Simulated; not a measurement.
# Rh8Eu4, PBE: a self-consistent calculation at fixed positions

Program: an electronic-structure code (development build), plane waves with its own PAW datasets. The cell is strained, with displaced atoms. It was generated, and needn't be a real material.

## Input

Lengths are in Å, energies in eV and positions fractional. Keys for the starting density, mixing and convergence are left out.

```yaml
crystal:
  lattice:
    - [-3.957594, 7.698687, 3.890918]
    - [3.752268, 0.062195, 3.561202]
    - [3.754558, 3.717874, 0.059904]
  atoms:
    - { symbol: Rh, position: [0.312724, 0.938055, 0.63227] }
    - { symbol: Rh, position: [0.815912, 0.438365, 0.617991] }
    - { symbol: Rh, position: [0.057574, 0.678805, 0.638711] }
    - { symbol: Rh, position: [0.569001, 0.189873, 0.618277] }
    - { symbol: Rh, position: [0.314323, 0.933768, 0.130359] }
    - { symbol: Rh, position: [0.808948, 0.428712, 0.127775] }
    - { symbol: Rh, position: [0.31181, 0.445873, 0.626692] }
    - { symbol: Rh, position: [0.817744, 0.945424, 0.617896] }
    - { symbol: Eu, position: [0.998652, 0.990323, 0.006916] }
    - { symbol: Eu, position: [0.500941, 0.50438, 0.995988] }
    - { symbol: Eu, position: [0.123268, 0.379338, 0.247741] }
    - { symbol: Eu, position: [0.613249, 0.870236, 0.245354] }
kpoints:
  mp_grid: { grid: [2, 4, 4], shift: [0.0, 0.0, 0.5] }
magnetization:
  spin_polarized: false
scf:
  occupations: { method: fermi_dirac }
  lower_state_search: "off"
hamiltonian:
  pseudopotentials: { kind: paw }
  xc: pbe
basis:
  ecutwfc: 420
```

## Result

- Free energy: -86270.1091 eV per cell, -7189.1758 eV per atom (its zero depends on the PAW datasets)
- Energy extrapolated to zero smearing: -86268.5787 eV per cell
- Valence electrons: 204
- k-points at the start of the run: 16
- Spin: not polarised

Electrons near each atom are the smooth valence density's integral over a sphere (radii in Å: Rh 1.40, Eu 1.40). The spheres may overlap, only waves up to 11 Å⁻¹ are summed, and the values aren't ionic charges.

| Atom | Electrons |
|---|---|
| Rh 1 | 16.44 |
| Rh 2 | 16.46 |
| Rh 3 | 16.41 |
| Rh 4 | 16.42 |
| Rh 5 | 16.47 |
| Rh 6 | 16.51 |
| Rh 7 | 16.48 |
| Rh 8 | 16.50 |
| Eu 9 | 14.93 |
| Eu 10 | 14.93 |
| Eu 11 | 14.93 |
| Eu 12 | 14.94 |

Long-wave Fourier components of the smooth valence density, as its integral over the cell times exp(-iG·r), in electrons:

| h k l | d, Å | Re | Im |
|---|---|---|---|
| 1 0 0 | 8.938 | 0.12 | 0.40 |
| 0 1 1 | 4.519 | -0.21 | 1.01 |
| 2 0 0 | 4.469 | -10.4 | 14.0 |
| 1 0 1 | 4.430 | 0.17 | -0.23 |
| 1 1 1 | 4.311 | -15.1 | -12.6 |
| 0 1 0 | 4.298 | -1.22 | 0.92 |
| 0 0 1 | 4.215 | -12.8 | 12.4 |
| 1 -1 0 | 4.207 | -16.0 | -11.5 |
| 1 -1 -1 | 3.803 | 0.52 | -0.63 |
| 2 0 1 | 3.762 | 0.46 | -2.61 |
| 1 1 0 | 3.608 | 1.97 | -0.65 |
| 2 1 1 | 3.457 | 2.59 | -1.45 |
| 2 -1 0 | 3.453 | 1.69 | -1.58 |
| 1 0 -1 | 3.397 | -1.12 | -2.58 |

This state isn't known to be the ground state.
